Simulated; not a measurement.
# Sr2Re2I2, a composed functional: a self-consistent calculation at fixed positions

Program: an electronic-structure code (development build), plane waves with its own PAW datasets. The cell is a known structure type with other elements put in, at an estimated volume. It was generated, and needn't be a real material.

## Input

Lengths are in Å, energies in eV and positions fractional. Keys for the starting density, mixing and convergence are left out.

```yaml
crystal:
  lattice:
    - [4.542575, 0.0, 0.0]
    - [0.0, 4.542575, 0.0]
    - [0.0, 0.0, 8.781688]
  atoms:
    - { symbol: Sr, position: [0.0, 0.5, 0.2] }
    - { symbol: Sr, position: [0.5, 0.0, 0.8] }
    - { symbol: Re, position: [0.0, 0.0, 0.0] }
    - { symbol: Re, position: [0.5, 0.5, 0.0] }
    - { symbol: I, position: [0.0, 0.5, 0.7] }
    - { symbol: I, position: [0.5, 0.0, 0.3] }
kpoints:
  mp_grid: { grid: [4, 4, 2], shift: [0.0, 0.0, 0.0] }
magnetization:
  spin_polarized: false
scf:
  occupations: { method: cold, width: 0.0146 }
  lower_state_search: "off"
hamiltonian:
  pseudopotentials: { kind: paw }
  xc: { exchange: b88, correlation: lyp }
basis:
  ecutwfc: 420
```

## Result

- Free energy: -43954.0608 eV per cell, -7325.6768 eV per atom (its zero depends on the PAW datasets)
- Energy extrapolated to zero smearing: -43954.0601 eV per cell
- Valence electrons: 84
- k-points at the start of the run: 12
- Spin: not polarised

Electrons near each atom are the smooth valence density's integral over a sphere (radii in Å: Sr 1.40, Re 1.40, I 1.40). The spheres may overlap, only waves up to 11 Å⁻¹ are summed, and the values aren't ionic charges.

| Atom | Electrons |
|---|---|
| Sr 1 | 8.34 |
| Sr 2 | 8.34 |
| Re 3 | 13.49 |
| Re 4 | 13.49 |
| I 5 | 15.13 |
| I 6 | 15.13 |

Long-wave Fourier components of the smooth valence density, as its integral over the cell times exp(-iG·r), in electrons:

| h k l | d, Å | Re | Im |
|---|---|---|---|
| 0 0 1 | 8.782 | 23.6 | 0.00 |
| 0 0 2 | 4.391 | -9.36 | 0.00 |
| 0 1 1 | 4.035 | 0.00 | -11.9 |
| 0 1 -1 | 4.035 | 0.00 | 11.9 |
| 1 0 1 | 4.035 | 0.00 | 11.9 |
| 1 0 -1 | 4.035 | 0.00 | -11.9 |
| 1 1 0 | 3.212 | -13.7 | 0.00 |
| 1 -1 0 | 3.212 | -13.7 | 0.00 |
| 0 1 2 | 3.157 | 0.00 | 18.4 |
| 0 1 -2 | 3.157 | 0.00 | -18.4 |
| 1 0 2 | 3.157 | 0.00 | -18.4 |
| 1 0 -2 | 3.157 | 0.00 | 18.4 |
| 1 1 1 | 3.017 | 20.0 | 0.00 |
| 1 1 -1 | 3.017 | 20.0 | 0.00 |

This state isn't known to be the ground state.
